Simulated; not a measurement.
# Ir2Mn6N2, r2SCAN: a self-consistent calculation at fixed positions

Program: an electronic-structure code (development build), plane waves with its own PAW datasets. The cell is disordered. It was generated, and needn't be a real material.

## Input

Lengths are in Å, energies in eV and positions fractional. Keys for the starting density, mixing and convergence are left out.

```yaml
crystal:
  lattice:
    - [4.829495, -0.066954, 1.031324]
    - [-0.480111, 5.542544, -0.94299]
    - [0.669161, -0.046424, 5.174617]
  atoms:
    - { symbol: Ir, position: [0.54616, 0.664316, 0.291366] }
    - { symbol: Ir, position: [0.91406, 0.014008, 0.144423] }
    - { symbol: Mn, position: [0.932757, 0.424622, 0.432765] }
    - { symbol: Mn, position: [0.652841, 0.748278, 0.791689] }
    - { symbol: Mn, position: [0.309153, 0.390748, 0.962498] }
    - { symbol: Mn, position: [0.158845, 0.69968, 0.7549] }
    - { symbol: Mn, position: [0.407571, 0.064746, 0.185497] }
    - { symbol: Mn, position: [0.816396, 0.341801, 0.919593] }
    - { symbol: "N", position: [0.985265, 0.915076, 0.489953] }
    - { symbol: "N", position: [0.163214, 0.718522, 0.213658] }
kpoints:
  mp_grid: { grid: [4, 3, 4], shift: [0.5, 0.5, 0.0] }
magnetization:
  spin_polarized: false
scf:
  occupations: { method: fermi_dirac }
  lower_state_search: "off"
hamiltonian:
  pseudopotentials: { kind: paw }
  xc: r2scan
basis:
  ecutwfc: 500
```

## Result

- Free energy: -48077.9156 eV per cell, -4807.7916 eV per atom (its zero depends on the PAW datasets)
- Energy extrapolated to zero smearing: -48077.6503 eV per cell
- Valence electrons: 134
- k-points at the start of the run: 24
- Spin: not polarised

Electrons near each atom are the smooth valence density's integral over a sphere (radii in Å: Ir 1.40, Mn 1.40, N 1.02). The spheres may overlap, only waves up to 11 Å⁻¹ are summed, and the values aren't ionic charges.

| Atom | Electrons |
|---|---|
| Ir 1 | 16.14 |
| Ir 2 | 16.28 |
| Mn 3 | 14.58 |
| Mn 4 | 14.79 |
| Mn 5 | 14.76 |
| Mn 6 | 14.74 |
| Mn 7 | 14.72 |
| Mn 8 | 14.70 |
| N 9 | 4.69 |
| N 10 | 4.84 |

Long-wave Fourier components of the smooth valence density, as its integral over the cell times exp(-iG·r), in electrons:

| h k l | d, Å | Re | Im |
|---|---|---|---|
| 0 1 0 | 5.529 | -11.6 | 12.5 |
| 0 0 1 | 4.864 | 22.5 | -10.9 |
| 1 0 0 | 4.644 | 5.99 | 5.40 |
| 1 0 1 | 4.062 | -10.3 | 2.68 |
| 0 1 -1 | 3.962 | 14.6 | 3.79 |
| 1 -1 0 | 3.696 | -2.88 | 10.4 |
| 1 -1 1 | 3.623 | 8.70 | -2.48 |
| 1 1 0 | 3.431 | 0.83 | -8.70 |
| 0 1 1 | 3.405 | -5.21 | -29.7 |
| 1 1 1 | 3.009 | -4.46 | 11.6 |
| 1 0 -1 | 2.928 | -7.27 | -9.47 |
| 0 2 0 | 2.765 | -3.71 | 5.18 |
| 1 1 -1 | 2.636 | 11.8 | 8.89 |
| 0 2 -1 | 2.577 | 10.2 | 30.9 |

This state isn't known to be the ground state.
